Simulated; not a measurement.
# I2Sr4P2, r2SCAN: a self-consistent calculation at fixed positions

Program: an electronic-structure code (development build), plane waves with its own PAW datasets. The cell is a crystal's, with a point defect. It was generated, and needn't be a real material. It carries a charge of -1 e.

## Input

Lengths are in Å, energies in eV and positions fractional. Keys for the starting density, mixing and convergence are left out.

```yaml
crystal:
  lattice:
    - [6.627449, 3.838434, -0.003679]
    - [-2.198371, 3.819765, 0.089308]
    - [2.12936, 1.410388, 7.296618]
  atoms:
    - { symbol: I, position: [0.270546, 0.507507, 0.681594] }
    - { symbol: Sr, position: [0.772059, 0.99864, 0.691356] }
    - { symbol: Sr, position: [0.233194, 0.987532, 0.303768] }
    - { symbol: Sr, position: [0.727762, 0.493178, 0.32275] }
    - { symbol: Sr, position: [0.995132, 0.990629, 0.004594] }
    - { symbol: I, position: [0.500941, 0.493946, 0.008932] }
    - { symbol: P, position: [0.992466, 0.496744, 0.502481] }
    - { symbol: P, position: [0.500314, 0.998952, 0.49312] }
kpoints:
  mp_grid: { grid: [3, 4, 3], shift: [0.0, 0.0, 0.5] }
magnetization:
  spin_polarized: false
scf:
  occupations: { method: fermi_dirac, width: 0.0965 }
  lower_state_search: "off"
hamiltonian:
  pseudopotentials: { kind: paw }
  xc: r2scan
total_charge: -1
basis:
  ecutwfc: 500
```

## Result

- Free energy: -30789.7268 eV per cell, -3848.7159 eV per atom (its zero depends on the PAW datasets)
- Energy extrapolated to zero smearing: -30789.6504 eV per cell
- Valence electrons: 85
- k-points at the start of the run: 19
- Spin: not polarised

Electrons near each atom are the smooth valence density's integral over a sphere (radii in Å: I 1.40, Sr 1.40, P 1.39). The spheres may overlap, only waves up to 11 Å⁻¹ are summed, and the values aren't ionic charges.

| Atom | Electrons |
|---|---|
| I 1 | 15.17 |
| Sr 2 | 8.17 |
| Sr 3 | 8.14 |
| Sr 4 | 8.24 |
| Sr 5 | 8.08 |
| I 6 | 15.20 |
| P 7 | 4.64 |
| P 8 | 4.58 |

Long-wave Fourier components of the smooth valence density, as the integral over the cell of the density times exp(-iG·r), in electrons:

| h k l | d, Å | Re | Im |
|---|---|---|---|
| 0 0 1 | 7.293 | -1.14 | 5.04 |
| 1 0 0 | 7.231 | -8.03 | -6.29 |
| 1 0 1 | 6.271 | -0.55 | 2.80 |
| 1 0 -1 | 4.454 | -11.5 | 2.03 |
| 0 1 0 | 4.404 | -13.3 | 0.72 |
| 0 1 1 | 3.841 | -3.28 | -5.82 |
| 1 0 2 | 3.798 | -11.7 | 6.08 |
| 1 -1 0 | 3.780 | 14.6 | 5.39 |
| 2 0 1 | 3.771 | 16.5 | -7.15 |
| 1 1 0 | 3.743 | 16.9 | 6.84 |
| 0 1 -1 | 3.703 | -2.52 | 5.01 |
| 1 1 1 | 3.649 | -5.25 | -1.49 |
| 0 0 2 | 3.647 | 2.81 | -5.93 |
| 2 0 0 | 3.615 | -5.05 | 2.06 |

This state isn't known to be the ground state.
